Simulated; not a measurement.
# K4Mn2, PBE0: a self-consistent calculation at fixed positions

Program: an electronic-structure code (development build), plane waves with its own PAW datasets. The cell is a known structure type with other elements put in, at an estimated volume. It was generated, and needn't be a real material.

## Input

Lengths are in Å, energies in eV and positions fractional. Keys for the starting density, mixing and convergence are left out.

```yaml
crystal:
  lattice:
    - [3.238065, 5.602834, 0.0]
    - [3.238065, -5.602834, 0.0]
    - [0.0, 0.0, -6.829373]
  atoms:
    - { symbol: K, position: [0.6667, 0.3333, 0.75] }
    - { symbol: K, position: [0.3333, 0.6667, 0.25] }
    - { symbol: Mn, position: [0.3333, 0.6667, 0.75], spin: 4.5 }
    - { symbol: Mn, position: [0.6667, 0.3333, 0.25], spin: -4.5 }
    - { symbol: K, position: [0.0, 0.0, 0.0] }
    - { symbol: K, position: [0.0, 0.0, 0.5] }
kpoints:
  mp_grid: { grid: [2, 2, 2], shift: [0, 0, 0] }
magnetization:
  spin_polarized: true
scf:
  occupations: { method: fermi_dirac }
hamiltonian:
  pseudopotentials: { kind: paw }
  xc: pbe0
basis:
  ecutwfc: 420
```

## Result

The hybrid ran on the mesh above. Its free energy and density were then corrected to a 3×3×3 mesh, by adding the change that a PBE run showed between the two meshes.

- Free energy: -13948.2342 eV per cell, -2324.7057 eV per atom (its zero depends on the PAW datasets)
- Valence electrons: 66
- k-points at the start of the run: 6
- Spin: collinear
- Total spin moment of the cell: about 0.0 μB

Electrons near each atom are the smooth valence density's integral over a sphere (radii in Å: K 1.40, Mn 1.40). The spheres may overlap, only waves up to 11 Å⁻¹ are summed, and the values aren't ionic charges. The spin moments are the program's own, from other spheres that don't overlap.

| Atom | Electrons | Spin moment, μB |
|---|---|---|
| K 1 | 7.85 | 0.01 |
| K 2 | 7.85 | -0.01 |
| Mn 3 | 13.55 | 5.11 |
| Mn 4 | 13.55 | -5.11 |
| K 5 | 7.83 | 0.00 |
| K 6 | 7.83 | 0.00 |

Long-wave Fourier components of the smooth valence density, as its integral over the cell times exp(-iG·r), in electrons:

| h k l | d, Å | Re | Im |
|---|---|---|---|
| 0 1 0 | 5.607 | -6.00 | 0.00 |
| 1 0 0 | 5.607 | -6.00 | 0.00 |
| 1 -1 0 | 5.603 | -5.95 | 0.00 |
| 0 1 1 | 4.334 | -9.89 | 0.00 |
| 0 1 -1 | 4.334 | 9.89 | 0.00 |
| 1 0 1 | 4.334 | 9.89 | 0.00 |
| 1 0 -1 | 4.334 | -9.89 | 0.00 |
| 1 -1 1 | 4.332 | -9.76 | 0.00 |
| 1 -1 -1 | 4.332 | 9.76 | 0.00 |
| 0 0 2 | 3.415 | -21.9 | 0.00 |
| 1 1 0 | 3.238 | 42.8 | 0.00 |
| 1 -2 0 | 3.236 | 42.3 | 0.00 |
| 2 -1 0 | 3.236 | 42.3 | 0.00 |
| 0 1 2 | 2.916 | 24.8 | 0.00 |

A later search on this cell and these settings reached a state 4.2 meV per atom lower, so the state above isn't the ground state.
